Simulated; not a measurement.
# GeCuGa3, PBE: a self-consistent calculation at fixed positions

Program: an electronic-structure code (development build), plane waves with its own PAW datasets. The cell is a known structure type with other elements put in, then strained and with its atoms displaced. It was generated, and needn't be a real material.

## Input

Lengths are in Å, energies in eV and positions fractional. Keys for the starting density, mixing and convergence are left out.

```yaml
crystal:
  lattice:
    - [0.010405, 4.016348, -0.022195]
    - [4.067167, 0.010405, -0.011273]
    - [2.052633, 2.040638, -5.019078]
  atoms:
    - { symbol: Ge, position: [0.145995, 0.133108, 0.714086] }
    - { symbol: Cu, position: [0.510359, 0.536653, 0.959316] }
    - { symbol: Ga, position: [0.896648, 0.380059, 0.223788] }
    - { symbol: Ga, position: [0.417342, 0.918701, 0.198208] }
    - { symbol: Ga, position: [0.736011, 0.724963, 0.510596] }
kpoints:
  mp_grid: { grid: [5, 5, 4], shift: [0.5, 0.5, 0.5] }
magnetization:
  spin_polarized: false
scf:
  occupations: { method: fermi_dirac }
  lower_state_search: "off"
hamiltonian:
  pseudopotentials: { kind: paw }
  xc: pbe
basis:
  ecutwfc: 420
```

## Result

- Free energy: -22268.0047 eV per cell, -4453.6009 eV per atom (its zero depends on the PAW datasets)
- Energy extrapolated to zero smearing: -22267.9860 eV per cell
- Valence electrons: 72
- k-points at the start of the run: 50
- Spin: not polarised

Electrons near each atom are the smooth valence density's integral over a sphere (radii in Å: Ge 1.40, Cu 1.40, Ga 1.40). The spheres may overlap, only waves up to 11 Å⁻¹ are summed, and the values aren't ionic charges.

| Atom | Electrons |
|---|---|
| Ge 1 | 12.52 |
| Cu 2 | 18.88 |
| Ga 3 | 12.18 |
| Ga 4 | 12.20 |
| Ga 5 | 12.29 |

Long-wave Fourier components of the smooth valence density, as its integral over the cell times exp(-iG·r), in electrons:

| h k l | d, Å | Re | Im |
|---|---|---|---|
| 0 0 1 | 5.002 | 8.13 | -4.87 |
| 0 1 1 | 3.775 | -9.34 | -2.32 |
| 0 1 0 | 3.760 | -8.41 | 3.67 |
| 1 0 1 | 3.741 | -8.73 | -5.08 |
| 1 0 0 | 3.713 | -10.9 | 3.66 |
| 1 1 1 | 2.865 | 14.8 | 3.34 |
| 1 -1 0 | 2.850 | 14.5 | 1.82 |
| 0 1 2 | 2.586 | -20.7 | 7.57 |
| 1 0 2 | 2.579 | -21.0 | 7.16 |
| 0 1 -1 | 2.572 | -14.6 | -4.80 |
| 1 0 -1 | 2.552 | -21.6 | -8.34 |
| 0 0 2 | 2.501 | -2.31 | -5.90 |
| 1 1 2 | 2.499 | 0.37 | 26.2 |
| 1 -1 1 | 2.481 | -0.36 | 30.6 |

This state isn't known to be the ground state.
